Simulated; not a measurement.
# Sm2O2, PBE +U: a self-consistent calculation at fixed positions

Program: an electronic-structure code (development build), plane waves with its own PAW datasets. The cell is a known structure type with other elements put in, at an estimated volume. It was generated, and needn't be a real material.

## Input

Lengths are in Å, energies in eV and positions fractional. Keys for the starting density, mixing and convergence are left out.

```yaml
crystal:
  lattice:
    - [2.6263481, 2.6263481, 0.0]
    - [-2.6263481, 2.6263481, 0.0]
    - [0.0, 0.0, 5.25269619]
  symmetry: { detect: false, time_reversal: true }
  atoms:
    - { symbol: Sm, position: [0.0, 0.0, 0.0], spin: 6.0 }
    - { symbol: Sm, position: [0.5, 0.5, 0.5], spin: 6.0 }
    - { symbol: O, position: [0.0, 0.0, 0.5] }
    - { symbol: O, position: [0.5, 0.5, 0.0] }
kpoints:
  mp_grid: { grid: [5, 5, 4], shift: [0.5, 0.5, 0.0] }
magnetization:
  spin_polarized: true
scf:
  occupations: { method: fermi_dirac, width: 0.0314 }
hamiltonian:
  pseudopotentials: { kind: paw }
  xc: pbe
  hubbard:
    projectors: all-electron-ortho-atomic
    sites: [{ species: Sm, l: f, u_eff: 3.94 }]
basis:
  ecutwfc: 420
```

## Result

- Free energy: -17628.8617 eV per cell, -4407.2154 eV per atom (its zero depends on the PAW datasets)
- Energy extrapolated to zero smearing: -17628.8605 eV per cell
- Valence electrons: 44
- k-points at the start of the run: 51
- Spin: collinear
- Total spin moment of the cell: about 12.0 μB

Electrons near each atom are the smooth valence density's integral over a sphere (radii in Å: Sm 1.40, O 0.95). The spheres may overlap, only waves up to 11 Å⁻¹ are summed, and the values aren't ionic charges. The spin moments are the program's own, from other spheres that don't overlap.

| Atom | Electrons | Spin moment, μB |
|---|---|---|
| Sm 1 | 13.83 | 5.73 |
| Sm 2 | 13.83 | 5.73 |
| O 3 | 5.59 | -0.08 |
| O 4 | 5.59 | -0.08 |

Long-wave Fourier components of the smooth valence density, as its integral over the cell times exp(-iG·r), in electrons:

| h k l | d, Å | Re | Im |
|---|---|---|---|
| 0 1 1 | 3.033 | 8.75 | 0.00 |
| 0 1 -1 | 3.033 | 8.75 | 0.00 |
| 1 0 1 | 3.033 | 8.75 | 0.00 |
| 1 0 -1 | 3.033 | 8.76 | 0.00 |
| 1 1 0 | 2.626 | 23.8 | 0.00 |
| 1 -1 0 | 2.626 | 23.8 | 0.00 |
| 0 0 2 | 2.626 | 23.8 | 0.00 |
| 0 2 0 | 1.857 | 14.4 | 0.00 |
| 2 0 0 | 1.857 | 14.4 | 0.00 |
| 1 1 2 | 1.857 | 14.4 | 0.00 |
| 1 1 -2 | 1.857 | 14.4 | 0.00 |
| 1 -1 2 | 1.857 | 14.4 | 0.00 |
| 1 -1 -2 | 1.857 | 14.4 | 0.00 |
| 0 2 1 | 1.751 | -0.06 | 0.00 |

This state isn't known to be the ground state. An open f shell has many self-consistent states, and a run often ends in a higher one.
